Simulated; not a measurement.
# As2Cd2S8Li4, a composed functional: a self-consistent calculation at fixed positions

Program: an electronic-structure code (development build), plane waves with its own PAW datasets. The cell is a known structure type with other elements put in, then strained and with its atoms displaced. It was generated, and needn't be a real material.

## Input

Lengths are in Å, energies in eV and positions fractional. Keys for the starting density, mixing and convergence are left out.

```yaml
crystal:
  lattice:
    - [8.071708, 0.096196, -0.168991]
    - [0.08426, 7.097595, 0.034451]
    - [-0.137831, 0.032079, 6.508888]
  atoms:
    - { symbol: As, position: [0.496685, 0.199521, 0.810441] }
    - { symbol: As, position: [0.013328, 0.845174, 0.340629] }
    - { symbol: Cd, position: [0.49257, 0.848132, 0.31598] }
    - { symbol: Cd, position: [0.99463, 0.161121, 0.81502] }
    - { symbol: S, position: [0.477267, 0.190379, 0.185176] }
    - { symbol: S, position: [0.980125, 0.730131, 0.630134] }
    - { symbol: S, position: [0.498196, 0.851615, 0.71087] }
    - { symbol: S, position: [0.006809, 0.138884, 0.190978] }
    - { symbol: S, position: [0.211885, 0.346973, 0.705528] }
    - { symbol: S, position: [0.2502, 0.621905, 0.181884] }
    - { symbol: S, position: [0.727533, 0.275729, 0.7081] }
    - { symbol: S, position: [0.785324, 0.642095, 0.192422] }
    - { symbol: Li, position: [0.265213, 0.370146, 0.33592] }
    - { symbol: Li, position: [0.242061, 0.677681, 0.781285] }
    - { symbol: Li, position: [0.759791, 0.335003, 0.332448] }
    - { symbol: Li, position: [0.759711, 0.688523, 0.824886] }
kpoints:
  mp_grid: { grid: [3, 3, 3], shift: [0.0, 0.0, 0.5] }
magnetization:
  spin_polarized: false
scf:
  occupations: { method: fermi_dirac }
  lower_state_search: "off"
hamiltonian:
  pseudopotentials: { kind: paw }
  xc: { exchange: r2scan, correlation: pbesol }
basis:
  ecutwfc: 500
```

## Result

- Free energy: -34393.8631 eV per cell, -2149.6164 eV per atom (its zero depends on the PAW datasets)
- Energy extrapolated to zero smearing: -34393.7621 eV per cell
- Valence electrons: 130
- k-points at the start of the run: 14
- Spin: not polarised

Electrons near each atom are the smooth valence density's integral over a sphere (radii in Å: As 1.40, Cd 1.40, S 1.32, Li 1.40). The spheres may overlap, only waves up to 11 Å⁻¹ are summed, and the values aren't ionic charges.

| Atom | Electrons |
|---|---|
| As 1 | 14.01 |
| As 2 | 14.10 |
| Cd 3 | 18.57 |
| Cd 4 | 18.82 |
| S 5 | 5.29 |
| S 6 | 5.51 |
| S 7 | 5.27 |
| S 8 | 5.35 |
| S 9 | 5.36 |
| S 10 | 5.25 |
| S 11 | 5.59 |
| S 12 | 5.24 |
| Li 13 | 3.18 |
| Li 14 | 2.82 |
| Li 15 | 2.66 |
| Li 16 | 2.82 |

Long-wave Fourier components of the smooth valence density, as its integral over the cell times exp(-iG·r), in electrons:

| h k l | d, Å | Re | Im |
|---|---|---|---|
| 1 0 0 | 8.065 | 1.80 | -2.21 |
| 0 1 0 | 7.096 | 23.8 | -2.80 |
| 0 0 1 | 6.504 | -2.87 | 1.07 |
| 1 1 0 | 5.392 | 0.08 | -1.94 |
| 1 -1 0 | 5.265 | -2.23 | 5.36 |
| 1 0 -1 | 5.171 | 3.28 | -6.80 |
| 1 0 1 | 4.961 | -2.38 | 8.13 |
| 0 1 1 | 4.820 | 36.2 | -21.8 |
| 0 1 -1 | 4.770 | -39.9 | -17.9 |
| 1 1 -1 | 4.193 | 4.71 | -5.94 |
| 1 -1 -1 | 4.165 | 6.64 | -0.98 |
| 1 1 1 | 4.110 | -0.46 | 1.09 |
| 2 0 0 | 4.032 | 46.0 | 2.33 |
| 1 -1 1 | 4.023 | 2.34 | 5.61 |

This state isn't known to be the ground state.
